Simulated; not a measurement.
# Pr2Se2Te4EuRhAl4Si2, r2SCAN: a self-consistent calculation at fixed positions

Program: an electronic-structure code (development build), plane waves with its own PAW datasets. The cell is a stack of two films. It was generated, and needn't be a real material.

## Input

Lengths are in Å, energies in eV and positions fractional. Keys for the starting density, mixing and convergence are left out.

```yaml
crystal:
  lattice:
    - [4.236594, 0.057494, -0.014884]
    - [-0.057562, -4.115928, 0.062844]
    - [-0.075132, -0.316843, 21.58028]
  atoms:
    - { symbol: Pr, position: [0.897874, 0.786339, 0.540077] }
    - { symbol: Pr, position: [0.34984, 0.279572, 0.35764] }
    - { symbol: Se, position: [0.854951, 0.808283, 0.395821] }
    - { symbol: Se, position: [0.364873, 0.296344, 0.503012] }
    - { symbol: Te, position: [0.361688, 0.816753, 0.23276] }
    - { symbol: Te, position: [0.377038, 0.29992, 0.064333] }
    - { symbol: Te, position: [0.834473, 0.789075, 0.06127] }
    - { symbol: Te, position: [0.841413, 0.289056, 0.237755] }
    - { symbol: Eu, position: [0.660247, 0.250148, 0.704144] }
    - { symbol: Rh, position: [0.650418, 0.245408, 0.886524] }
    - { symbol: Al, position: [0.143937, 0.235824, 0.955373] }
    - { symbol: Al, position: [0.686337, 0.768809, 0.953144] }
    - { symbol: Al, position: [0.169002, 0.239765, 0.829246] }
    - { symbol: Al, position: [0.666624, 0.759904, 0.831703] }
    - { symbol: Si, position: [0.160927, 0.750822, 0.649449] }
    - { symbol: Si, position: [0.156503, 0.748622, 0.757328] }
kpoints:
  mp_grid: { grid: [4, 5, 1], shift: [0.5, 0.0, 0.0] }
magnetization:
  spin_polarized: false
scf:
  occupations: { method: gaussian, width: 0.0123 }
hamiltonian:
  pseudopotentials: { kind: paw }
  xc: r2scan
basis:
  ecutwfc: 500
```

## Result

- Free energy: -71468.6984 eV per cell, -4466.7937 eV per atom (its zero depends on the PAW datasets)
- Energy extrapolated to zero smearing: -71468.6961 eV per cell
- Valence electrons: 176
- k-points at the start of the run: 10
- Spin: not polarised

Electrons near each atom are the smooth valence density's integral over a sphere (radii in Å: Pr 1.40, Se 1.40, Te 1.40, Eu 1.40, Rh 1.40, Al 1.40, Si 1.40). The spheres may overlap, only waves up to 11 Å⁻¹ are summed, and the values aren't ionic charges.

| Atom | Electrons |
|---|---|
| Pr 1 | 10.40 |
| Pr 2 | 10.33 |
| Se 3 | 15.13 |
| Se 4 | 15.12 |
| Te 5 | 14.14 |
| Te 6 | 14.24 |
| Te 7 | 14.28 |
| Te 8 | 14.15 |
| Eu 9 | 14.67 |
| Rh 10 | 16.82 |
| Al 11 | 2.21 |
| Al 12 | 2.42 |
| Al 13 | 2.37 |
| Al 14 | 2.43 |
| Si 15 | 3.40 |
| Si 16 | 3.55 |

Long-wave Fourier components of the smooth valence density, as its integral over the cell times exp(-iG·r), in electrons:

| h k l | d, Å | Re | Im |
|---|---|---|---|
| 0 0 1 | 21.573 | -2.42 | -18.9 |
| 0 0 2 | 10.786 | 4.70 | 4.77 |
| 0 0 3 | 7.191 | -0.31 | -4.71 |
| 0 0 4 | 5.393 | 14.4 | -5.13 |
| 0 0 5 | 4.314 | -21.6 | -28.2 |
| 1 0 0 | 4.235 | -14.3 | 19.4 |
| 1 0 -1 | 4.161 | 3.94 | 15.8 |
| 1 0 1 | 4.151 | -20.1 | 2.49 |
| 0 1 0 | 4.113 | 3.23 | -21.9 |
| 0 1 1 | 4.063 | 14.6 | -9.40 |
| 0 1 -1 | 4.019 | -15.7 | -4.53 |
| 1 0 -2 | 3.951 | 10.4 | -3.59 |
| 1 0 2 | 3.934 | -5.41 | -7.56 |
| 0 1 2 | 3.882 | 4.74 | 8.62 |

This state isn't known to be the ground state.
